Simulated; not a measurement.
# Fe2F6, a composed functional: a self-consistent calculation at fixed positions

Program: an electronic-structure code (development build), plane waves with its own PAW datasets. The cell is strained, with displaced atoms. It was generated, and needn't be a real material.

## Input

Lengths are in Å, energies in eV and positions fractional. Keys for the starting density, mixing and convergence are left out.

```yaml
crystal:
  lattice:
    - [4.691673, -0.000479, 0.011746]
    - [-2.33494, 1.318875, 4.375458]
    - [2.346251, -4.065994, 0.039627]
  atoms:
    - { symbol: Fe, position: [0.037811, 0.016518, 0.00051] }
    - { symbol: Fe, position: [0.544181, 0.530493, 0.510315] }
    - { symbol: F, position: [0.103135, 0.255776, 0.72606] }
    - { symbol: F, position: [0.819825, 0.277768, 0.366134] }
    - { symbol: F, position: [0.323632, 0.223751, 0.135368] }
    - { symbol: F, position: [0.885363, 0.732161, 0.264762] }
    - { symbol: F, position: [0.237041, 0.730672, 0.624381] }
    - { symbol: F, position: [0.596977, 0.756984, 0.911844] }
kpoints:
  mp_grid: { grid: [5, 4, 5], shift: [0.0, 0.0, 0.0] }
magnetization:
  spin_polarized: false
scf:
  occupations: { method: methfessel_paxton, width: 0.0157 }
  lower_state_search: "off"
hamiltonian:
  pseudopotentials: { kind: paw }
  xc: { exchange: r2scan, correlation: pbe }
basis:
  ecutwfc: 500
```

## Result

- Free energy: -13825.8664 eV per cell, -1728.2333 eV per atom (its zero depends on the PAW datasets)
- Energy extrapolated to zero smearing: -13825.8664 eV per cell
- Valence electrons: 74
- k-points at the start of the run: 51
- Spin: not polarised

Electrons near each atom are the smooth valence density's integral over a sphere (radii in Å: Fe 1.40, F 0.96). The spheres may overlap, only waves up to 11 Å⁻¹ are summed, and the values aren't ionic charges.

| Atom | Electrons |
|---|---|
| Fe 1 | 18.00 |
| Fe 2 | 17.29 |
| F 3 | 6.74 |
| F 4 | 6.81 |
| F 5 | 7.01 |
| F 6 | 6.87 |
| F 7 | 6.80 |
| F 8 | 6.77 |

Long-wave Fourier components of the smooth valence density, as its integral over the cell times exp(-iG·r), in electrons:

| h k l | d, Å | Re | Im |
|---|---|---|---|
| 0 1 0 | 4.392 | -1.30 | 1.23 |
| 0 0 1 | 3.903 | -0.69 | -0.80 |
| 1 0 0 | 3.879 | 4.93 | -1.68 |
| 1 -1 1 | 3.870 | -0.83 | -1.14 |
| 1 0 1 | 3.478 | 23.8 | -8.59 |
| 1 -1 0 | 3.465 | 26.8 | 0.70 |
| 0 1 -1 | 3.434 | 30.0 | -1.59 |
| 0 1 1 | 2.580 | 18.3 | -2.60 |
| 1 1 0 | 2.554 | 13.0 | -13.0 |
| 1 -2 1 | 2.543 | 18.8 | 0.64 |
| 1 -1 2 | 2.347 | 9.51 | -3.00 |
| 1 0 -1 | 2.347 | 3.97 | -2.65 |
| 2 -1 1 | 2.346 | 3.29 | -8.69 |
| 1 1 1 | 2.224 | -2.49 | 3.40 |

This state isn't known to be the ground state.
